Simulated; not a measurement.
# Cu2Ni2Si2, r2SCAN: a self-consistent calculation at fixed positions

Program: an electronic-structure code (development build), plane waves with its own PAW datasets. The cell is a known structure type with other elements put in, at an estimated volume. It was generated, and needn't be a real material.

## Input

Lengths are in Å, energies in eV and positions fractional. Keys for the starting density, mixing and convergence are left out.

```yaml
crystal:
  lattice:
    - [3.718654, 0.0, 0.0]
    - [-1.859327, 3.220452, 0.0]
    - [0.0, 0.0, 6.678693]
  atoms:
    - { symbol: Cu, position: [0.3333, 0.6667, 0.25] }
    - { symbol: Cu, position: [0.6666, 0.3333, 0.75] }
    - { symbol: Ni, position: [0.0, 0.0, 0.0] }
    - { symbol: Ni, position: [0.0, 0.0, 0.5] }
    - { symbol: Si, position: [0.3333, 0.6667, 0.75] }
    - { symbol: Si, position: [0.6666, 0.3333, 0.25] }
kpoints:
  mp_grid: { grid: [6, 6, 3], shift: [0.0, 0.0, 0.5] }
magnetization:
  spin_polarized: false
scf:
  occupations: { method: gaussian, width: 0.0318 }
  lower_state_search: "off"
hamiltonian:
  pseudopotentials: { kind: paw }
  xc: r2scan
basis:
  ecutwfc: 500
```

## Result

- Free energy: -26229.4920 eV per cell, -4371.5820 eV per atom (its zero depends on the PAW datasets)
- Energy extrapolated to zero smearing: -26229.4895 eV per cell
- Valence electrons: 82
- k-points at the start of the run: 26
- Spin: not polarised

Electrons near each atom are the smooth valence density's integral over a sphere (radii in Å: Cu 1.40, Ni 1.38, Si 1.40). The spheres may overlap, only waves up to 11 Å⁻¹ are summed, and the values aren't ionic charges.

| Atom | Electrons |
|---|---|
| Cu 1 | 19.20 |
| Cu 2 | 19.20 |
| Ni 3 | 17.44 |
| Ni 4 | 17.44 |
| Si 5 | 3.83 |
| Si 6 | 3.83 |

Long-wave Fourier components of the smooth valence density, as its integral over the cell times exp(-iG·r), in electrons:

| h k l | d, Å | Re | Im |
|---|---|---|---|
| 0 0 2 | 3.339 | -4.68 | 0.00 |
| 0 1 0 | 3.220 | 11.9 | 0.00 |
| 1 0 0 | 3.220 | 11.9 | -0.01 |
| 1 -1 0 | 3.220 | 11.9 | -0.01 |
| 0 1 1 | 2.901 | 23.2 | 0.00 |
| 0 1 -1 | 2.901 | -23.2 | 0.00 |
| 1 0 1 | 2.901 | -23.2 | -0.01 |
| 1 0 -1 | 2.901 | 23.2 | 0.01 |
| 1 -1 1 | 2.901 | 23.2 | 0.01 |
| 1 -1 -1 | 2.901 | -23.2 | -0.01 |
| 0 1 2 | 2.318 | 36.4 | 0.00 |
| 0 1 -2 | 2.318 | 36.4 | 0.00 |
| 1 0 2 | 2.318 | 36.4 | 0.00 |
| 1 0 -2 | 2.318 | 36.4 | 0.00 |

This state isn't known to be the ground state.
